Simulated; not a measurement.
# PdHf2, a composed functional: a self-consistent calculation at fixed positions

Program: an electronic-structure code (development build), plane waves with its own PAW datasets. The cell is strained, with displaced atoms. It was generated, and needn't be a real material.

## Input

Lengths are in Å, energies in eV and positions fractional. Keys for the starting density, mixing and convergence are left out.

```yaml
crystal:
  lattice:
    - [-0.004236, 3.337178, 0.027364]
    - [3.283899, -0.004236, -0.041858]
    - [1.711039, 1.619921, -5.695695]
  atoms:
    - { symbol: Pd, position: [0.058432, 0.980492, 0.01004] }
    - { symbol: Hf, position: [0.31627, 0.391627, 0.329433] }
    - { symbol: Hf, position: [0.653289, 0.606264, 0.709433] }
kpoints:
  mp_grid: { grid: [6, 6, 3], shift: [0.5, 0.0, 0.5] }
magnetization:
  spin_polarized: false
scf:
  occupations: { method: fermi_dirac, width: 0.0183 }
  lower_state_search: "off"
hamiltonian:
  pseudopotentials: { kind: paw }
  xc: { exchange: { slater: 0.39, pbe: 0.61 }, correlation: pbe }
basis:
  ecutwfc: 420
```

## Result

- Free energy: -38090.3163 eV per cell, -12696.7721 eV per atom (its zero depends on the PAW datasets)
- Energy extrapolated to zero smearing: -38090.3135 eV per cell
- Valence electrons: 70
- k-points at the start of the run: 54
- Spin: not polarised

Electrons near each atom are the smooth valence density's integral over a sphere (radii in Å: Pd 1.40, Hf 1.40). The spheres may overlap, only waves up to 11 Å⁻¹ are summed, and the values aren't ionic charges.

| Atom | Electrons |
|---|---|
| Pd 1 | 17.37 |
| Hf 2 | 23.90 |
| Hf 3 | 23.91 |

Long-wave Fourier components of the smooth valence density, as its integral over the cell times exp(-iG·r), in electrons:

| h k l | d, Å | Re | Im |
|---|---|---|---|
| 0 0 1 | 5.686 | -0.97 | 1.06 |
| 1 0 0 | 3.216 | -6.21 | -6.13 |
| 1 0 1 | 3.188 | -11.6 | -4.52 |
| 0 1 1 | 3.176 | 1.71 | 1.94 |
| 0 1 0 | 3.133 | -15.9 | 1.30 |
| 0 0 2 | 2.843 | -12.5 | 4.47 |
| 1 0 -1 | 2.525 | 38.9 | 3.55 |
| 0 1 2 | 2.513 | 39.2 | -7.15 |
| 1 0 2 | 2.485 | 36.9 | -8.86 |
| 0 1 -1 | 2.451 | 35.0 | 5.09 |
| 1 -1 0 | 2.343 | 34.3 | -1.93 |
| 1 1 1 | 2.338 | 36.4 | -3.30 |
| 1 -1 -1 | 2.189 | -10.4 | -7.32 |
| 1 1 2 | 2.167 | -6.91 | -0.92 |

This state isn't known to be the ground state.
